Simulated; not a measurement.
# Sn4Br4Hg6, PBE: a self-consistent calculation at fixed positions

Program: an electronic-structure code (development build), plane waves with its own PAW datasets. The cell is a known structure type with other elements put in, then strained and with its atoms displaced. It was generated, and needn't be a real material.

## Input

Lengths are in Å, energies in eV and positions fractional. Keys for the starting density, mixing and convergence are left out.

```yaml
crystal:
  lattice:
    - [-4.65782, 4.801771, 4.554083]
    - [4.631659, -4.757997, 4.484147]
    - [4.558879, 4.659056, -4.510309]
  atoms:
    - { symbol: Sn, position: [0.533795, 0.559358, 0.513228] }
    - { symbol: Sn, position: [0.477758, 0.018982, 0.902668] }
    - { symbol: Sn, position: [0.95514, 0.48129, 0.981783] }
    - { symbol: Sn, position: [0.042762, 0.95408, 0.553409] }
    - { symbol: Br, position: [0.065765, 0.035201, 0.034998] }
    - { symbol: Br, position: [0.519262, 0.011988, 0.480984] }
    - { symbol: Br, position: [0.486211, 0.523391, 0.038671] }
    - { symbol: Br, position: [0.973218, 0.439908, 0.505251] }
    - { symbol: Hg, position: [0.297448, 0.59793, 0.341093] }
    - { symbol: Hg, position: [0.778017, 0.93392, 0.180592] }
    - { symbol: Hg, position: [0.357317, 0.234041, 0.597209] }
    - { symbol: Hg, position: [0.181631, 0.745878, 0.913078] }
    - { symbol: Hg, position: [0.593327, 0.29485, 0.28086] }
    - { symbol: Hg, position: [0.966321, 0.221142, 0.722587] }
kpoints:
  mp_grid: { grid: [3, 3, 3], shift: [0.5, 0.5, 0.5] }
magnetization:
  spin_polarized: false
scf:
  occupations: { method: fermi_dirac }
  lower_state_search: "off"
hamiltonian:
  pseudopotentials: { kind: paw }
  xc: pbe
basis:
  ecutwfc: 420
```

## Result

- Free energy: -118104.6297 eV per cell, -8436.0450 eV per atom (its zero depends on the PAW datasets)
- Energy extrapolated to zero smearing: -118104.4943 eV per cell
- Valence electrons: 204
- k-points at the start of the run: 14
- Spin: not polarised

Electrons near each atom are the smooth valence density's integral over a sphere (radii in Å: Sn 1.40, Br 1.40, Hg 1.40). The spheres may overlap, only waves up to 11 Å⁻¹ are summed, and the values aren't ionic charges.

| Atom | Electrons |
|---|---|
| Sn 1 | 12.63 |
| Sn 2 | 12.18 |
| Sn 3 | 12.35 |
| Sn 4 | 12.31 |
| Br 5 | 6.02 |
| Br 6 | 6.13 |
| Br 7 | 6.03 |
| Br 8 | 6.15 |
| Hg 9 | 18.93 |
| Hg 10 | 18.51 |
| Hg 11 | 18.69 |
| Hg 12 | 18.74 |
| Hg 13 | 18.73 |
| Hg 14 | 18.83 |

Long-wave Fourier components of the smooth valence density, as its integral over the cell times exp(-iG·r), in electrons:

| h k l | d, Å | Re | Im |
|---|---|---|---|
| 1 -1 0 | 6.662 | -6.69 | 5.31 |
| 1 0 0 | 6.565 | -4.25 | -16.3 |
| 0 0 1 | 6.522 | -9.73 | -1.50 |
| 0 1 -1 | 6.504 | -4.88 | 11.5 |
| 1 0 -1 | 6.462 | -3.30 | -19.6 |
| 0 1 0 | 6.426 | 1.98 | -15.1 |
| 1 -1 1 | 4.729 | -26.9 | -5.86 |
| 1 -1 -1 | 4.594 | -41.3 | 5.81 |
| 1 1 -1 | 4.519 | -47.5 | 18.4 |
| 2 -1 0 | 3.856 | -17.1 | 31.2 |
| 1 -2 1 | 3.824 | -20.7 | -26.4 |
| 2 -1 -1 | 3.798 | -9.86 | 38.4 |
| 1 0 1 | 3.794 | 38.2 | 32.5 |
| 0 1 -2 | 3.778 | 16.3 | 44.5 |

This state isn't known to be the ground state.
